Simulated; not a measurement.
# Nb4Se8Sn, r2SCAN: a self-consistent calculation at fixed positions

Program: an electronic-structure code (development build), plane waves with its own PAW datasets. The cell is a known structure type with other elements put in, then strained and with its atoms displaced. It was generated, and needn't be a real material.

## Input

Lengths are in Å, energies in eV and positions fractional. Keys for the starting density, mixing and convergence are left out.

```yaml
crystal:
  lattice:
    - [-0.08751, 5.309086, 5.202328]
    - [5.190437, -0.067001, 5.18182]
    - [5.153136, 5.251276, -0.0297]
  atoms:
    - { symbol: Nb, position: [0.390236, 0.392432, 0.400635] }
    - { symbol: Nb, position: [0.812494, 0.399091, 0.384496] }
    - { symbol: Nb, position: [0.396824, 0.393583, 0.810855] }
    - { symbol: Nb, position: [0.397105, 0.803902, 0.404202] }
    - { symbol: Se, position: [0.630138, 0.635117, 0.641328] }
    - { symbol: Se, position: [0.09872, 0.628352, 0.640355] }
    - { symbol: Se, position: [0.630468, 0.639226, 0.096533] }
    - { symbol: Se, position: [0.640091, 0.09702, 0.638373] }
    - { symbol: Se, position: [0.128543, 0.143602, 0.130284] }
    - { symbol: Se, position: [0.589069, 0.136545, 0.13315] }
    - { symbol: Se, position: [0.127365, 0.134213, 0.589495] }
    - { symbol: Se, position: [0.133439, 0.592785, 0.138761] }
    - { symbol: Sn, position: [0.001424, 0.000128, 0.001977] }
kpoints:
  mp_grid: { grid: [3, 3, 3], shift: [0.0, 0.5, 0.5] }
magnetization:
  spin_polarized: false
scf:
  occupations: { method: fermi_dirac }
  lower_state_search: "off"
hamiltonian:
  pseudopotentials: { kind: paw }
  xc: r2scan
basis:
  ecutwfc: 500
```

## Result

- Free energy: -68129.1018 eV per cell, -5240.7001 eV per atom (its zero depends on the PAW datasets)
- Energy extrapolated to zero smearing: -68128.9537 eV per cell
- Valence electrons: 194
- k-points at the start of the run: 14
- Spin: not polarised

Electrons near each atom are the smooth valence density's integral over a sphere (radii in Å: Nb 1.40, Se 1.40, Sn 1.40). The spheres may overlap, only waves up to 11 Å⁻¹ are summed, and the values aren't ionic charges.

| Atom | Electrons |
|---|---|
| Nb 1 | 11.33 |
| Nb 2 | 11.36 |
| Nb 3 | 11.41 |
| Nb 4 | 11.38 |
| Se 5 | 15.23 |
| Se 6 | 15.26 |
| Se 7 | 15.24 |
| Se 8 | 15.23 |
| Se 9 | 15.27 |
| Se 10 | 15.19 |
| Se 11 | 15.20 |
| Se 12 | 15.22 |
| Sn 13 | 12.46 |

Long-wave Fourier components of the smooth valence density, as its integral over the cell times exp(-iG·r), in electrons:

| h k l | d, Å | Re | Im |
|---|---|---|---|
| 1 0 0 | 6.120 | -9.51 | -9.98 |
| 0 1 0 | 6.087 | -11.4 | -10.6 |
| 0 0 1 | 6.031 | -9.16 | -9.05 |
| 1 1 1 | 5.985 | -12.1 | 10.6 |
| 1 0 1 | 5.312 | 8.01 | -0.33 |
| 0 1 1 | 5.214 | 7.61 | 0.16 |
| 1 1 0 | 5.207 | 8.21 | -0.01 |
| 1 -1 0 | 3.766 | 13.6 | 3.45 |
| 0 1 -1 | 3.722 | 13.8 | -0.87 |
| 2 1 1 | 3.715 | 12.9 | -1.66 |
| 1 0 -1 | 3.702 | 12.8 | 1.81 |
| 1 1 2 | 3.678 | 13.5 | -2.49 |
| 1 2 1 | 3.667 | 13.0 | 2.36 |
| 2 0 1 | 3.215 | 17.3 | -11.6 |

This state isn't known to be the ground state.
